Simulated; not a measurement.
# Sm2Sb2, PBE: a self-consistent calculation at fixed positions

Program: an electronic-structure code (development build), plane waves with its own PAW datasets. The cell is disordered. It was generated, and needn't be a real material.

## Input

Lengths are in Å, energies in eV and positions fractional. Keys for the starting density, mixing and convergence are left out.

```yaml
crystal:
  lattice:
    - [6.14881, 0.043903, 0.573067]
    - [-0.235638, 5.192984, 0.823587]
    - [-0.133317, 0.02235, 4.275977]
  atoms:
    - { symbol: Sm, position: [0.602868, 0.117509, 0.465261] }
    - { symbol: Sm, position: [0.096408, 0.75216, 0.493067] }
    - { symbol: Sb, position: [0.994316, 0.197014, 0.916351] }
    - { symbol: Sb, position: [0.477337, 0.623003, 0.993776] }
kpoints:
  mp_grid: { grid: [3, 4, 4], shift: [0.5, 0.5, 0.5] }
magnetization:
  spin_polarized: false
scf:
  occupations: { method: fermi_dirac }
  lower_state_search: "off"
hamiltonian:
  pseudopotentials: { kind: paw }
  xc: pbe
basis:
  ecutwfc: 420
```

## Result

- Free energy: -29451.9333 eV per cell, -7362.9833 eV per atom (its zero depends on the PAW datasets)
- Energy extrapolated to zero smearing: -29451.1100 eV per cell
- Valence electrons: 62
- k-points at the start of the run: 24
- Spin: not polarised

Electrons near each atom are the smooth valence density's integral over a sphere (radii in Å: Sm 1.40, Sb 1.40). The spheres may overlap, only waves up to 11 Å⁻¹ are summed, and the values aren't ionic charges.

| Atom | Electrons |
|---|---|
| Sm 1 | 13.65 |
| Sm 2 | 13.66 |
| Sb 3 | 13.15 |
| Sb 4 | 13.11 |

Long-wave Fourier components of the smooth valence density, as its integral over the cell times exp(-iG·r), in electrons:

| h k l | d, Å | Re | Im |
|---|---|---|---|
| 1 0 0 | 6.160 | 0.45 | -0.95 |
| 0 1 0 | 5.190 | 4.65 | 1.04 |
| 0 0 1 | 4.212 | -1.15 | 3.20 |
| 1 -1 0 | 4.037 | -7.08 | 9.26 |
| 1 1 0 | 3.905 | 17.0 | 2.79 |
| 1 0 1 | 3.590 | -0.76 | 4.83 |
| 0 1 1 | 3.571 | -8.29 | -4.85 |
| 1 0 -1 | 3.374 | -2.52 | -7.09 |
| 1 1 1 | 3.135 | 13.5 | -26.8 |
| 2 0 0 | 3.080 | 23.4 | -13.7 |
| 1 -1 -1 | 3.046 | 26.3 | 18.9 |
| 0 1 -1 | 3.035 | -13.3 | -3.88 |
| 1 -1 1 | 2.798 | 14.8 | 24.1 |
| 2 -1 0 | 2.689 | -2.48 | -6.15 |

This state isn't known to be the ground state.
